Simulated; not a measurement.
# SeEu, r2SCANh: a self-consistent calculation at fixed positions

Program: an electronic-structure code (development build), plane waves with its own PAW datasets. The cell is a known structure type with other elements put in, at an estimated volume. It was generated, and needn't be a real material.

## Input

Lengths are in Å, energies in eV and positions fractional. Keys for the starting density, mixing and convergence are left out.

```yaml
crystal:
  lattice:
    - [0.0, 3.036381, 3.036381]
    - [3.036381, 0.0, 3.036381]
    - [3.036381, 3.036381, 0.0]
  atoms:
    - { symbol: Se, position: [0.5, 0.5, 0.5], spin: 0.0 }
    - { symbol: Eu, position: [0.0, 0.0, 0.0], spin: 7.0 }
kpoints:
  mp_grid: { grid: [5, 5, 5], shift: [0, 0, 0] }
magnetization:
  spin_polarized: true
scf:
  occupations: { method: fermi_dirac, width: 0.0367 }
hamiltonian:
  pseudopotentials: { kind: paw }
  xc: r2scanh
basis:
  ecutwfc: 500
```

## Result

- Free energy: -14261.8223 eV per cell, -7130.9111 eV per atom (its zero depends on the PAW datasets)
- Energy extrapolated to zero smearing: -14261.8219 eV per cell
- Valence electrons: 33
- k-points at the start of the run: 10
- Spin: collinear
- Total spin moment of the cell: about 7.0 μB

Electrons near each atom are the smooth valence density's integral over a sphere (radii in Å: Se 1.40, Eu 1.40). The spheres may overlap, only waves up to 11 Å⁻¹ are summed, and the values aren't ionic charges. The spin moments are the program's own, from other spheres that don't overlap.

| Atom | Electrons | Spin moment, μB |
|---|---|---|
| Se 1 | 15.19 | -0.07 |
| Eu 2 | 14.84 | 6.88 |

Long-wave Fourier components of the smooth valence density, as its integral over the cell times exp(-iG·r), in electrons:

| h k l | d, Å | Re | Im |
|---|---|---|---|
| 0 0 1 | 3.506 | -1.00 | 0.00 |
| 0 1 0 | 3.506 | -1.00 | 0.00 |
| 1 0 0 | 3.506 | -1.00 | 0.00 |
| 1 1 1 | 3.506 | -1.00 | 0.00 |
| 0 1 1 | 3.036 | 21.0 | 0.00 |
| 1 0 1 | 3.036 | 21.0 | 0.00 |
| 1 1 0 | 3.036 | 21.0 | 0.00 |
| 0 1 -1 | 2.147 | 15.1 | 0.00 |
| 1 0 -1 | 2.147 | 15.1 | 0.00 |
| 1 1 2 | 2.147 | 15.1 | 0.00 |
| 1 2 1 | 2.147 | 15.1 | 0.00 |
| 1 -1 0 | 2.147 | 15.1 | 0.00 |
| 2 1 1 | 2.147 | 15.1 | 0.00 |
| 0 1 2 | 1.831 | -1.79 | 0.00 |

This state isn't known to be the ground state.
